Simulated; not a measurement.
# Ba2Tl4O8, r2SCAN: a self-consistent calculation at fixed positions

Program: an electronic-structure code (development build), plane waves with its own PAW datasets. The cell is a known structure type with other elements put in, at an estimated volume. It was generated, and needn't be a real material.

## Input

Lengths are in Å, energies in eV and positions fractional. Keys for the starting density, mixing and convergence are left out.

```yaml
crystal:
  lattice:
    - [0.0, 6.877294, 0.0]
    - [6.877294, 0.0, 0.0]
    - [3.438647, 3.438647, -5.482304]
  atoms:
    - { symbol: Ba, position: [0.375, 0.125, 0.75] }
    - { symbol: Ba, position: [0.625, 0.875, 0.25] }
    - { symbol: Tl, position: [0.5, 0.5, 0.0] }
    - { symbol: Tl, position: [0.0, 0.5, 0.5] }
    - { symbol: Tl, position: [0.0, 0.5, 0.0] }
    - { symbol: Tl, position: [0.0, 0.0, 0.5] }
    - { symbol: O, position: [0.3447, 0.4758, 0.3436] }
    - { symbol: O, position: [0.9758, 0.3117, 0.8436] }
    - { symbol: O, position: [0.8117, 0.1806, 0.3436] }
    - { symbol: O, position: [0.6806, 0.8447, 0.8436] }
    - { symbol: O, position: [0.6553, 0.5242, 0.6564] }
    - { symbol: O, position: [0.0242, 0.6883, 0.1564] }
    - { symbol: O, position: [0.1883, 0.8194, 0.6564] }
    - { symbol: O, position: [0.3194, 0.1553, 0.1564] }
kpoints:
  mp_grid: { grid: [3, 3, 4], shift: [0.5, 0.5, 0.0] }
magnetization:
  spin_polarized: false
scf:
  occupations: { method: cold, width: 0.1026 }
  lower_state_search: "off"
hamiltonian:
  pseudopotentials: { kind: paw }
  xc: r2scan
basis:
  ecutwfc: 500
```

## Result

- Free energy: -62308.7014 eV per cell, -4450.6215 eV per atom (its zero depends on the PAW datasets)
- Energy extrapolated to zero smearing: -62308.7014 eV per cell
- Valence electrons: 120
- k-points at the start of the run: 19
- Spin: not polarised

Electrons near each atom are the smooth valence density's integral over a sphere (radii in Å: Ba 1.40, Tl 1.40, O 0.95). The spheres may overlap, only waves up to 11 Å⁻¹ are summed, and the values aren't ionic charges.

| Atom | Electrons |
|---|---|
| Ba 1 | 7.30 |
| Ba 2 | 7.30 |
| Tl 3 | 11.41 |
| Tl 4 | 11.41 |
| Tl 5 | 11.41 |
| Tl 6 | 11.41 |
| O 7 | 5.61 |
| O 8 | 5.61 |
| O 9 | 5.61 |
| O 10 | 5.61 |
| O 11 | 5.61 |
| O 12 | 5.61 |
| O 13 | 5.61 |
| O 14 | 5.61 |

Long-wave Fourier components of the smooth valence density, as its integral over the cell times exp(-iG·r), in electrons:

| h k l | d, Å | Re | Im |
|---|---|---|---|
| 0 1 0 | 5.826 | -15.4 | 0.00 |
| 0 1 1 | 5.826 | -15.4 | 0.00 |
| 1 0 0 | 5.826 | 15.4 | 0.00 |
| 1 0 1 | 5.826 | -15.4 | 0.00 |
| 1 1 0 | 3.638 | -7.27 | 0.00 |
| 1 1 2 | 3.638 | 7.27 | 0.00 |
| 1 -1 1 | 3.638 | 7.27 | 0.00 |
| 1 -1 -1 | 3.638 | -7.27 | 0.00 |
| 0 2 1 | 3.439 | -16.4 | 0.00 |
| 2 0 1 | 3.439 | 16.4 | 0.00 |
| 0 1 2 | 3.227 | -8.60 | 0.00 |
| 0 1 -1 | 3.227 | -8.60 | 0.00 |
| 1 0 2 | 3.227 | 8.60 | 0.00 |
| 1 0 -1 | 3.227 | -8.60 | 0.00 |

This state isn't known to be the ground state.
